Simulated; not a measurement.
# LiCd, r2SCAN: a self-consistent calculation at fixed positions

Program: an electronic-structure code (development build), plane waves with its own PAW datasets. The cell is a known structure type with other elements put in, at an estimated volume. It was generated, and needn't be a real material.

## Input

Lengths are in Å, energies in eV and positions fractional. Keys for the starting density, mixing and convergence are left out.

```yaml
crystal:
  lattice:
    - [3.253345, 0.0, 0.0]
    - [0.0, 3.253345, 0.0]
    - [0.0, 0.0, 3.253345]
  atoms:
    - { symbol: Li, position: [0.5, 0.5, 0.5] }
    - { symbol: Cd, position: [0.0, 0.0, 0.0] }
kpoints:
  mp_grid: { grid: [6, 6, 6], shift: [0.5, 0.5, 0.5] }
magnetization:
  spin_polarized: false
scf:
  occupations: { method: fermi_dirac }
  lower_state_search: "off"
hamiltonian:
  pseudopotentials: { kind: paw }
  xc: r2scan
basis:
  ecutwfc: 500
```

## Result

- Free energy: -8473.8480 eV per cell, -4236.9240 eV per atom (its zero depends on the PAW datasets)
- Energy extrapolated to zero smearing: -8473.8392 eV per cell
- Valence electrons: 23
- k-points at the start of the run: 10
- Spin: not polarised

Electrons near each atom are the smooth valence density's integral over a sphere (radii in Å: Li 1.40, Cd 1.40). The spheres may overlap, only waves up to 11 Å⁻¹ are summed, and the values aren't ionic charges.

| Atom | Electrons |
|---|---|
| Li 1 | 2.81 |
| Cd 2 | 18.78 |

Long-wave Fourier components of the smooth valence density, as the integral over the cell of the density times exp(-iG·r), in electrons:

| h k l | d, Å | Re | Im |
|---|---|---|---|
| 0 0 1 | 3.253 | 12.2 | 0.00 |
| 0 1 0 | 3.253 | 12.2 | 0.00 |
| 1 0 0 | 3.253 | 12.2 | 0.00 |
| 0 1 1 | 2.300 | 12.4 | 0.00 |
| 0 1 -1 | 2.300 | 12.4 | 0.00 |
| 1 0 1 | 2.300 | 12.4 | 0.00 |
| 1 0 -1 | 2.300 | 12.4 | 0.00 |
| 1 1 0 | 2.300 | 12.4 | 0.00 |
| 1 -1 0 | 2.300 | 12.4 | 0.00 |
| 1 1 1 | 1.878 | 7.06 | 0.00 |
| 1 1 -1 | 1.878 | 7.06 | 0.00 |
| 1 -1 1 | 1.878 | 7.06 | 0.00 |
| 1 -1 -1 | 1.878 | 7.06 | 0.00 |
| 0 0 2 | 1.627 | 8.16 | 0.00 |

This state isn't known to be the ground state.
